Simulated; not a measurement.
# Zn2CaSb2, PBE: a self-consistent calculation at fixed positions

Program: an electronic-structure code (development build), plane waves with its own PAW datasets. The cell is strained, with displaced atoms. It was generated, and needn't be a real material.

## Input

Lengths are in Å, energies in eV and positions fractional. Keys for the starting density, mixing and convergence are left out.

```yaml
crystal:
  lattice:
    - [4.485639, -0.154574, -0.059073]
    - [-2.376684, 4.127005, -0.064528]
    - [-0.099284, -0.182551, 7.4705]
  atoms:
    - { symbol: Zn, position: [0.323708, 0.680397, 0.619992] }
    - { symbol: Zn, position: [0.582634, 0.216383, 0.350655] }
    - { symbol: Ca, position: [0.984295, 0.020695, 0.986379] }
    - { symbol: Sb, position: [0.305557, 0.613266, 0.263327] }
    - { symbol: Sb, position: [0.663106, 0.389767, 0.717793] }
kpoints:
  mp_grid: { grid: [5, 5, 3], shift: [0.5, 0.0, 0.0] }
magnetization:
  spin_polarized: false
scf:
  occupations: { method: fermi_dirac }
  lower_state_search: "off"
hamiltonian:
  pseudopotentials: { kind: paw }
  xc: pbe
basis:
  ecutwfc: 420
```

## Result

- Free energy: -21425.7486 eV per cell, -4285.1497 eV per atom (its zero depends on the PAW datasets)
- Energy extrapolated to zero smearing: -21425.7387 eV per cell
- Valence electrons: 64
- k-points at the start of the run: 38
- Spin: not polarised

Electrons near each atom are the smooth valence density's integral over a sphere (radii in Å: Zn 1.40, Ca 1.40, Sb 1.40). The spheres may overlap, only waves up to 11 Å⁻¹ are summed, and the values aren't ionic charges.

| Atom | Electrons |
|---|---|
| Zn 1 | 11.19 |
| Zn 2 | 11.18 |
| Ca 3 | 8.37 |
| Sb 4 | 13.24 |
| Sb 5 | 13.22 |

Long-wave Fourier components of the smooth valence density, as its integral over the cell times exp(-iG·r), in electrons:

| h k l | d, Å | Re | Im |
|---|---|---|---|
| 0 0 1 | 7.462 | -9.88 | -0.84 |
| 0 1 0 | 4.039 | -12.1 | -1.42 |
| 1 -1 0 | 4.034 | -11.3 | 1.31 |
| 1 0 0 | 3.807 | -14.9 | -3.99 |
| 0 0 2 | 3.731 | -15.7 | -1.69 |
| 0 1 -1 | 3.627 | 10.1 | 2.83 |
| 1 -1 -1 | 3.551 | 5.68 | -2.24 |
| 1 -1 1 | 3.547 | 23.2 | 5.13 |
| 0 1 1 | 3.481 | 9.96 | -4.47 |
| 1 0 -1 | 3.458 | 23.5 | 0.51 |
| 1 0 1 | 3.327 | 6.49 | 5.27 |
| 0 1 -2 | 2.810 | 4.67 | -5.76 |
| 1 -1 -2 | 2.741 | 2.95 | 2.54 |
| 1 -1 2 | 2.737 | 17.5 | 3.94 |

This state isn't known to be the ground state.
